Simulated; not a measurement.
# Pt3Zn, HSE06: a self-consistent calculation at fixed positions

Program: an electronic-structure code (development build), plane waves with its own PAW datasets. The cell is strained, with displaced atoms. It was generated, and needn't be a real material.

## Input

Lengths are in Å, energies in eV and positions fractional. Keys for the starting density, mixing and convergence are left out.

```yaml
crystal:
  lattice:
    - [3.824173, 0.011667, -0.032669]
    - [0.011667, 4.015078, 0.02784]
    - [-0.032669, 0.02784, 3.901414]
  atoms:
    - { symbol: Pt, position: [0.990445, 0.555533, 0.48187] }
    - { symbol: Pt, position: [0.46897, 0.995555, 0.468489] }
    - { symbol: Pt, position: [0.517762, 0.496704, 0.069621] }
    - { symbol: Zn, position: [0.007339, 0.034726, 0.046135] }
kpoints:
  mp_grid: { grid: [3, 3, 3], shift: [0, 0, 0] }
magnetization:
  spin_polarized: false
scf:
  occupations: { method: fermi_dirac, width: 0.0116 }
hamiltonian:
  pseudopotentials: { kind: paw }
  xc: hse06
basis:
  ecutwfc: 420
```

## Result

The hybrid ran on the mesh above. Its free energy and density were then corrected to a 5×5×5 mesh, by adding the change that a PBE run showed between the two meshes.

- Free energy: -40894.3946 eV per cell, -10223.5987 eV per atom (its zero depends on the PAW datasets)
- Valence electrons: 66
- k-points at the start of the run: 14
- Spin: not polarised

Electrons near each atom are the smooth valence density's integral over a sphere (radii in Å: Pt 1.40, Zn 1.40). The spheres may overlap, only waves up to 11 Å⁻¹ are summed, and the values aren't ionic charges.

| Atom | Electrons |
|---|---|
| Pt 1 | 17.27 |
| Pt 2 | 17.26 |
| Pt 3 | 17.29 |
| Zn 4 | 11.57 |

Long-wave Fourier components of the smooth valence density, as its integral over the cell times exp(-iG·r), in electrons:

| h k l | d, Å | Re | Im |
|---|---|---|---|
| 0 1 0 | 4.015 | -3.20 | 2.59 |
| 0 0 1 | 3.901 | -4.97 | -12.4 |
| 1 0 0 | 3.824 | -3.29 | -0.74 |
| 0 1 1 | 2.818 | -2.24 | -4.53 |
| 0 1 -1 | 2.778 | -1.90 | -6.65 |
| 1 1 0 | 2.777 | -1.66 | -2.39 |
| 1 -1 0 | 2.760 | -1.21 | -5.61 |
| 1 0 -1 | 2.754 | -1.64 | -0.73 |
| 1 0 1 | 2.708 | -1.47 | 4.54 |
| 1 -1 -1 | 2.277 | 29.1 | 7.54 |
| 1 1 -1 | 2.265 | 29.3 | -0.04 |
| 1 1 1 | 2.260 | 27.4 | -5.80 |
| 1 -1 1 | 2.230 | 27.0 | 1.58 |
| 0 2 0 | 2.007 | 23.6 | -6.19 |

This state isn't known to be the ground state.
